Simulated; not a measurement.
# OS2La2Cu2, BLYP: a self-consistent calculation at fixed positions

Program: an electronic-structure code (development build), plane waves with its own PAW datasets. The cell is a crystal's, with a point defect. It was generated, and needn't be a real material.

## Input

Lengths are in Å, energies in eV and positions fractional. Keys for the starting density, mixing and convergence are left out.

```yaml
crystal:
  lattice:
    - [3.922338, 0.023918, -0.032252]
    - [0.023918, 3.955669, -0.017135]
    - [-0.06874, -0.036521, 8.542426]
  atoms:
    - { symbol: O, position: [0.221691, 0.784986, 0.003596] }
    - { symbol: S, position: [0.24631, 0.257341, 0.655335] }
    - { symbol: S, position: [0.735551, 0.741414, 0.336129] }
    - { symbol: La, position: [0.246683, 0.276993, 0.155758] }
    - { symbol: La, position: [0.742245, 0.724901, 0.83948] }
    - { symbol: Cu, position: [0.279422, 0.736737, 0.50207] }
    - { symbol: Cu, position: [0.729874, 0.255115, 0.493712] }
kpoints:
  mp_grid: { grid: [5, 5, 2], shift: [0.5, 0.0, 0.0] }
magnetization:
  spin_polarized: false
scf:
  occupations: { method: gaussian, width: 0.0374 }
  lower_state_search: "off"
hamiltonian:
  pseudopotentials: { kind: paw }
  xc: blyp
total_charge: -1
basis:
  ecutwfc: 420
```

## Result

- Free energy: -28182.9075 eV per cell, -4026.1296 eV per atom (its zero depends on the PAW datasets)
- Energy extrapolated to zero smearing: -28182.9056 eV per cell
- Valence electrons: 79
- k-points at the start of the run: 26
- Spin: not polarised

Electrons near each atom are the smooth valence density's integral over a sphere (radii in Å: O 0.95, S 1.32, La 1.40, Cu 1.40). The spheres may overlap, only waves up to 11 Å⁻¹ are summed, and the values aren't ionic charges.

| Atom | Electrons |
|---|---|
| O 1 | 5.74 |
| S 2 | 5.57 |
| S 3 | 5.57 |
| La 4 | 8.38 |
| La 5 | 8.37 |
| Cu 6 | 18.81 |
| Cu 7 | 18.80 |

Long-wave Fourier components of the smooth valence density, as its integral over the cell times exp(-iG·r), in electrons:

| h k l | d, Å | Re | Im |
|---|---|---|---|
| 0 0 1 | 8.541 | -26.1 | -0.62 |
| 0 0 2 | 4.271 | 29.7 | 0.30 |
| 0 1 0 | 3.955 | -3.09 | 4.78 |
| 1 0 0 | 3.922 | -4.54 | -4.71 |
| 0 1 -1 | 3.601 | 5.79 | 4.68 |
| 1 0 -1 | 3.586 | 8.11 | -4.88 |
| 0 1 1 | 3.578 | -1.51 | 4.83 |
| 1 0 1 | 3.542 | 3.46 | -4.78 |
| 0 1 -2 | 2.914 | 9.75 | 3.78 |
| 1 0 -2 | 2.912 | 9.80 | -4.05 |
| 0 1 2 | 2.890 | -9.72 | 3.83 |
| 1 0 2 | 2.866 | -16.5 | -5.21 |
| 0 0 3 | 2.847 | -26.4 | -1.37 |
| 1 1 0 | 2.802 | 21.0 | -0.79 |

This state isn't known to be the ground state.
